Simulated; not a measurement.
# GaH2O6Mg, r2SCAN: a self-consistent calculation at fixed positions

Program: an electronic-structure code (development build), plane waves with its own PAW datasets. The cell is a slab in vacuum. It was generated, and needn't be a real material.

## Input

Lengths are in Å, energies in eV and positions fractional. Keys for the starting density, mixing and convergence are left out.

```yaml
crystal:
  lattice:
    - [5.517238, 0.0, 0.0]
    - [1.895697, -4.169175, 0.0]
    - [0.0, 0.0, 11.678108]
  atoms:
    - { symbol: Ga, position: [0.479406, 0.437222, 0.041774] }
    - { symbol: H, position: [0.615647, 0.37761, 0.296812] }
    - { symbol: H, position: [0.110722, 0.129139, 0.116855] }
    - { symbol: O, position: [0.707078, 0.706472, 0.051635] }
    - { symbol: O, position: [0.55671, 0.684589, 0.282015] }
    - { symbol: O, position: [0.608225, 0.234035, 0.198317] }
    - { symbol: O, position: [0.243449, 0.187789, 0.037775] }
    - { symbol: O, position: [0.188133, 0.812717, 0.127144] }
    - { symbol: O, position: [0.128282, 0.270261, 0.213608] }
    - { symbol: Mg, position: [0.871283, 0.750633, 0.206904] }
kpoints:
  mp_grid: { grid: [4, 4, 1], shift: [0.0, 0.0, 0.0] }
magnetization:
  spin_polarized: false
scf:
  occupations: { method: fermi_dirac }
  lower_state_search: "off"
hamiltonian:
  pseudopotentials: { kind: paw }
  xc: r2scan
basis:
  ecutwfc: 500
```

## Result

- Free energy: -9143.7966 eV per cell, -914.3797 eV per atom (its zero depends on the PAW datasets)
- Energy extrapolated to zero smearing: -9143.6129 eV per cell
- Valence electrons: 61
- k-points at the start of the run: 10
- Spin: not polarised

Electrons near each atom are the smooth valence density's integral over a sphere (radii in Å: Ga 1.40, H 0.66, O 0.95, Mg 1.40). The spheres may overlap, only waves up to 11 Å⁻¹ are summed, and the values aren't ionic charges.

| Atom | Electrons |
|---|---|
| Ga 1 | 11.88 |
| H 2 | 0.61 |
| H 3 | 0.72 |
| O 4 | 5.41 |
| O 5 | 5.40 |
| O 6 | 5.53 |
| O 7 | 5.42 |
| O 8 | 5.52 |
| O 9 | 5.39 |
| Mg 10 | 9.38 |

Long-wave Fourier components of the smooth valence density, as its integral over the cell times exp(-iG·r), in electrons:

| h k l | d, Å | Re | Im |
|---|---|---|---|
| 0 0 1 | 11.678 | 32.6 | -38.7 |
| 0 0 2 | 5.839 | -3.59 | -25.8 |
| 1 0 0 | 5.022 | -9.74 | 0.88 |
| 1 0 1 | 4.614 | -3.60 | -2.20 |
| 1 0 -1 | 4.614 | -10.8 | -5.73 |
| 0 1 0 | 4.169 | -9.16 | 2.76 |
| 1 1 0 | 4.165 | -1.31 | 1.09 |
| 0 1 1 | 3.926 | -1.60 | 1.33 |
| 0 1 -1 | 3.926 | -10.7 | -5.30 |
| 1 1 1 | 3.923 | 2.37 | 5.36 |
| 1 1 -1 | 3.923 | 0.61 | 0.61 |
| 0 0 3 | 3.893 | -0.15 | -1.83 |
| 1 0 2 | 3.808 | -11.8 | -8.26 |
| 1 0 -2 | 3.808 | -6.56 | -6.84 |

This state isn't known to be the ground state.
